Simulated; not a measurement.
# Au2O6Li2, a composed functional: a self-consistent calculation at fixed positions

Program: an electronic-structure code (development build), plane waves with its own PAW datasets. The cell is a known structure type with other elements put in, then strained and with its atoms displaced. It was generated, and needn't be a real material.

## Input

Lengths are in Å, energies in eV and positions fractional. Keys for the starting density, mixing and convergence are left out.

```yaml
crystal:
  lattice:
    - [2.363617, 4.141631, -0.024872]
    - [-2.368798, 4.144622, -0.016496]
    - [-0.007907, -0.022547, 4.541358]
  atoms:
    - { symbol: Au, position: [0.342753, 0.304279, 0.274027] }
    - { symbol: Au, position: [0.695281, 0.668673, 0.742309] }
    - { symbol: O, position: [0.342791, 0.63477, 0.984291] }
    - { symbol: O, position: [0.3054, 0.023144, 0.479604] }
    - { symbol: O, position: [0.961383, 0.351106, 0.021246] }
    - { symbol: O, position: [0.662364, 0.342055, 0.47552] }
    - { symbol: O, position: [0.6993, 0.984109, 0.005536] }
    - { symbol: O, position: [0.974426, 0.689372, 0.511736] }
    - { symbol: Li, position: [0.984286, 0.00417, 0.20827] }
    - { symbol: Li, position: [0.009157, 0.999715, 0.721665] }
kpoints:
  mp_grid: { grid: [5, 5, 4], shift: [0.0, 0.0, 0.5] }
magnetization:
  spin_polarized: false
scf:
  occupations: { method: fermi_dirac, width: 0.0107 }
  lower_state_search: "off"
hamiltonian:
  pseudopotentials: { kind: paw }
  xc: { exchange: { pbe: 0.72, rpw86: 0.28 }, correlation: pbe }
basis:
  ecutwfc: 420
```

## Result

- Free energy: -30153.2864 eV per cell, -3015.3286 eV per atom (its zero depends on the PAW datasets)
- Energy extrapolated to zero smearing: -30153.2857 eV per cell
- Valence electrons: 80
- k-points at the start of the run: 50
- Spin: not polarised

Electrons near each atom are the smooth valence density's integral over a sphere (radii in Å: Au 1.40, O 0.95, Li 1.40). The spheres may overlap, only waves up to 11 Å⁻¹ are summed, and the values aren't ionic charges.

| Atom | Electrons |
|---|---|
| Au 1 | 18.97 |
| Au 2 | 18.93 |
| O 3 | 5.64 |
| O 4 | 5.89 |
| O 5 | 5.73 |
| O 6 | 5.77 |
| O 7 | 5.74 |
| O 8 | 5.86 |
| Li 9 | 5.17 |
| Li 10 | 4.59 |

Long-wave Fourier components of the smooth valence density, as its integral over the cell times exp(-iG·r), in electrons:

| h k l | d, Å | Re | Im |
|---|---|---|---|
| 0 0 1 | 4.541 | -2.63 | -1.29 |
| 1 1 0 | 4.143 | -12.2 | 1.08 |
| 0 1 0 | 4.112 | -8.15 | -1.07 |
| 1 0 0 | 4.107 | -6.90 | 3.78 |
| 1 1 -1 | 3.076 | -14.3 | 0.41 |
| 1 0 -1 | 3.058 | 20.6 | -0.28 |
| 0 1 -1 | 3.051 | 22.1 | 3.75 |
| 1 1 1 | 3.046 | 19.1 | -0.55 |
| 0 1 1 | 3.045 | -22.9 | -0.61 |
| 1 0 1 | 3.034 | -18.1 | 4.76 |
| 1 2 0 | 2.387 | 7.72 | 0.64 |
| 2 1 0 | 2.384 | 9.20 | -3.25 |
| 1 -1 0 | 2.366 | 13.1 | -4.56 |
| 0 0 2 | 2.271 | 0.97 | 1.27 |

This state isn't known to be the ground state.
